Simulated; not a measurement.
# NbN, PBE: a self-consistent calculation at fixed positions

Program: an electronic-structure code (development build), plane waves with its own PAW datasets. The cell is a known structure type with other elements put in, at an estimated volume. It was generated, and needn't be a real material.

## Input

Lengths are in Å, energies in eV and positions fractional. Keys for the starting density, mixing and convergence are left out.

```yaml
crystal:
  lattice:
    - [0.0, 2.19464877, 2.19464877]
    - [2.19464877, 0.0, 2.19464877]
    - [2.19464877, 2.19464877, 0.0]
  atoms:
    - { symbol: Nb, position: [0.0, 0.0, 0.0], spin: 2.0 }
    - { symbol: "N", position: [0.5, 0.5, 0.5] }
kpoints:
  mp_grid: { grid: [7, 7, 7], shift: [0.0, 0.0, 0.0] }
magnetization:
  spin_polarized: true
scf:
  occupations: { method: fermi_dirac }
hamiltonian:
  pseudopotentials: { kind: paw }
  xc: pbe
basis:
  ecutwfc: 420
```

## Result

- Free energy: -4938.2303 eV per cell, -2469.1151 eV per atom (its zero depends on the PAW datasets)
- Energy extrapolated to zero smearing: -4938.2147 eV per cell
- Valence electrons: 18
- k-points at the start of the run: 20
- Spin: collinear, with every site's spin moment under 0.01 μB

Electrons near each atom are the smooth valence density's integral over a sphere (radii in Å: Nb 1.40, N 1.02). The spheres may overlap, only waves up to 11 Å⁻¹ are summed, and the values aren't ionic charges.

| Atom | Electrons |
|---|---|
| Nb 1 | 11.77 |
| N 2 | 5.10 |

Long-wave Fourier components of the smooth valence density, as its integral over the cell times exp(-iG·r), in electrons:

| h k l | d, Å | Re | Im |
|---|---|---|---|
| 0 0 1 | 2.534 | 2.58 | 0.00 |
| 0 1 0 | 2.534 | 2.58 | 0.00 |
| 1 0 0 | 2.534 | 2.58 | 0.00 |
| 1 1 1 | 2.534 | 2.58 | 0.00 |
| 0 1 1 | 2.195 | 6.81 | 0.00 |
| 1 0 1 | 2.195 | 6.81 | 0.00 |
| 1 1 0 | 2.195 | 6.81 | 0.00 |
| 0 1 -1 | 1.552 | 3.16 | 0.00 |
| 1 0 -1 | 1.552 | 3.16 | 0.00 |
| 1 1 2 | 1.552 | 3.16 | 0.00 |
| 1 2 1 | 1.552 | 3.16 | 0.00 |
| 1 -1 0 | 1.552 | 3.16 | 0.00 |
| 2 1 1 | 1.552 | 3.16 | 0.00 |
| 0 1 2 | 1.323 | 0.42 | 0.00 |

This state isn't known to be the ground state.
